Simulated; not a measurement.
# CsH, PBE: a self-consistent calculation at fixed positions

Program: an electronic-structure code (development build), plane waves with its own PAW datasets. The cell is strained, with displaced atoms. It was generated, and needn't be a real material.

## Input

Lengths are in Å, energies in eV and positions fractional. Keys for the starting density, mixing and convergence are left out.

```yaml
crystal:
  lattice:
    - [0.0372, 3.077313, 3.055209]
    - [3.145384, -0.030524, 3.122932]
    - [3.145152, 3.144805, -0.030292]
  atoms:
    - { symbol: Cs, position: [0.989692, 0.005748, 0.008973] }
    - { symbol: H, position: [0.506326, 0.495151, 0.484134] }
kpoints:
  mp_grid: { grid: [5, 5, 5], shift: [0.0, 0.5, 0.0] }
magnetization:
  spin_polarized: false
scf:
  occupations: { method: fermi_dirac }
  lower_state_search: "off"
hamiltonian:
  pseudopotentials: { kind: paw }
  xc: pbe
basis:
  ecutwfc: 420
```

## Result

- Free energy: -5686.9343 eV per cell, -2843.4672 eV per atom (its zero depends on the PAW datasets)
- Energy extrapolated to zero smearing: -5686.9343 eV per cell
- Valence electrons: 10
- k-points at the start of the run: 63
- Spin: not polarised

Electrons near each atom are the smooth valence density's integral over a sphere (radii in Å: Cs 1.40, H 0.66). The spheres may overlap, only waves up to 11 Å⁻¹ are summed, and the values aren't ionic charges.

| Atom | Electrons |
|---|---|
| Cs 1 | 6.69 |
| H 2 | 0.60 |

Long-wave Fourier components of the smooth valence density, as its integral over the cell times exp(-iG·r), in electrons:

| h k l | d, Å | Re | Im |
|---|---|---|---|
| 0 1 0 | 3.639 | 3.15 | -0.18 |
| 0 0 1 | 3.639 | 3.15 | -0.33 |
| 1 1 1 | 3.592 | 3.09 | -0.20 |
| 1 0 0 | 3.535 | 3.00 | 0.29 |
| 0 1 1 | 3.126 | 4.16 | -0.19 |
| 1 0 1 | 3.125 | 4.18 | 0.08 |
| 1 1 0 | 3.103 | 4.13 | 0.08 |
| 0 1 -1 | 2.237 | 1.74 | -0.01 |
| 1 1 2 | 2.224 | 1.68 | 0.00 |
| 1 2 1 | 2.216 | 1.67 | -0.01 |
| 1 -1 0 | 2.197 | 1.61 | 0.07 |
| 1 0 -1 | 2.189 | 1.58 | 0.06 |
| 2 1 1 | 2.168 | 1.53 | 0.06 |
| 1 0 2 | 1.904 | 0.02 | -0.08 |

This state isn't known to be the ground state.
